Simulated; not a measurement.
# Pd2F12Ca, a composed functional: a self-consistent calculation at fixed positions

Program: an electronic-structure code (development build), plane waves with its own PAW datasets. The cell is a known structure type with other elements put in, then strained and with its atoms displaced. It was generated, and needn't be a real material.

## Input

Lengths are in Å, energies in eV and positions fractional. Keys for the starting density, mixing and convergence are left out.

```yaml
crystal:
  lattice:
    - [4.843051, 0.003039, -0.014542]
    - [0.003039, 4.83738, 0.014437]
    - [-0.024419, 0.024244, 8.105772]
  atoms:
    - { symbol: Pd, position: [0.999474, 0.500484, 0.286053] }
    - { symbol: Pd, position: [0.495429, 0.00381, 0.731947] }
    - { symbol: F, position: [0.249333, 0.784528, 0.28242] }
    - { symbol: F, position: [0.784087, 0.717682, 0.721626] }
    - { symbol: F, position: [0.755317, 0.25483, 0.286331] }
    - { symbol: F, position: [0.211612, 0.263846, 0.717886] }
    - { symbol: F, position: [0.024231, 0.539709, 0.066592] }
    - { symbol: F, position: [0.495086, 0.005713, 0.950182] }
    - { symbol: F, position: [0.013675, 0.496407, 0.5096] }
    - { symbol: F, position: [0.489877, 0.985827, 0.511325] }
    - { symbol: Ca, position: [0.998422, 0.011604, 0.005891] }
    - { symbol: F, position: [0.27681, 0.236831, 0.276306] }
    - { symbol: F, position: [0.235102, 0.718656, 0.701159] }
    - { symbol: F, position: [0.760667, 0.742248, 0.259265] }
    - { symbol: F, position: [0.784325, 0.254026, 0.721732] }
kpoints:
  mp_grid: { grid: [4, 4, 3], shift: [0.5, 0.5, 0.0] }
magnetization:
  spin_polarized: false
scf:
  occupations: { method: fermi_dirac }
  lower_state_search: "off"
hamiltonian:
  pseudopotentials: { kind: paw }
  xc: { exchange: { rpbe: 0.27, b88: 0.73 }, correlation: pbesol }
basis:
  ecutwfc: 420
```

## Result

- Free energy: -25540.7622 eV per cell, -1702.7175 eV per atom (its zero depends on the PAW datasets)
- Energy extrapolated to zero smearing: -25540.6076 eV per cell
- Valence electrons: 130
- k-points at the start of the run: 24
- Spin: not polarised

Electrons near each atom are the smooth valence density's integral over a sphere (radii in Å: Pd 1.40, F 0.96, Ca 1.40). The spheres may overlap, only waves up to 11 Å⁻¹ are summed, and the values aren't ionic charges.

| Atom | Electrons |
|---|---|
| Pd 1 | 20.23 |
| Pd 2 | 18.90 |
| F 3 | 6.72 |
| F 4 | 6.61 |
| F 5 | 6.85 |
| F 6 | 6.67 |
| F 7 | 6.82 |
| F 8 | 6.83 |
| F 9 | 6.67 |
| F 10 | 6.69 |
| Ca 11 | 8.25 |
| F 12 | 6.70 |
| F 13 | 6.65 |
| F 14 | 6.89 |
| F 15 | 6.68 |

Long-wave Fourier components of the smooth valence density, as its integral over the cell times exp(-iG·r), in electrons:

| h k l | d, Å | Re | Im |
|---|---|---|---|
| 0 0 1 | 8.106 | -8.09 | -0.01 |
| 1 0 0 | 4.843 | 11.6 | -2.48 |
| 0 1 0 | 4.837 | 5.74 | 0.64 |
| 1 0 -1 | 4.168 | 4.19 | 28.1 |
| 0 1 1 | 4.165 | 10.5 | 27.3 |
| 1 0 1 | 4.146 | 4.27 | -25.3 |
| 0 1 -1 | 4.143 | 7.77 | -26.1 |
| 0 0 2 | 4.053 | -42.4 | -2.54 |
| 1 1 0 | 3.425 | -41.5 | -0.18 |
| 1 -1 0 | 3.420 | -42.2 | -2.56 |
| 1 -1 -1 | 3.161 | 16.0 | 0.34 |
| 1 1 -1 | 3.155 | 8.38 | 3.30 |
| 1 1 1 | 3.155 | 9.59 | 1.33 |
| 1 -1 1 | 3.142 | 8.20 | -2.03 |

This state isn't known to be the ground state.
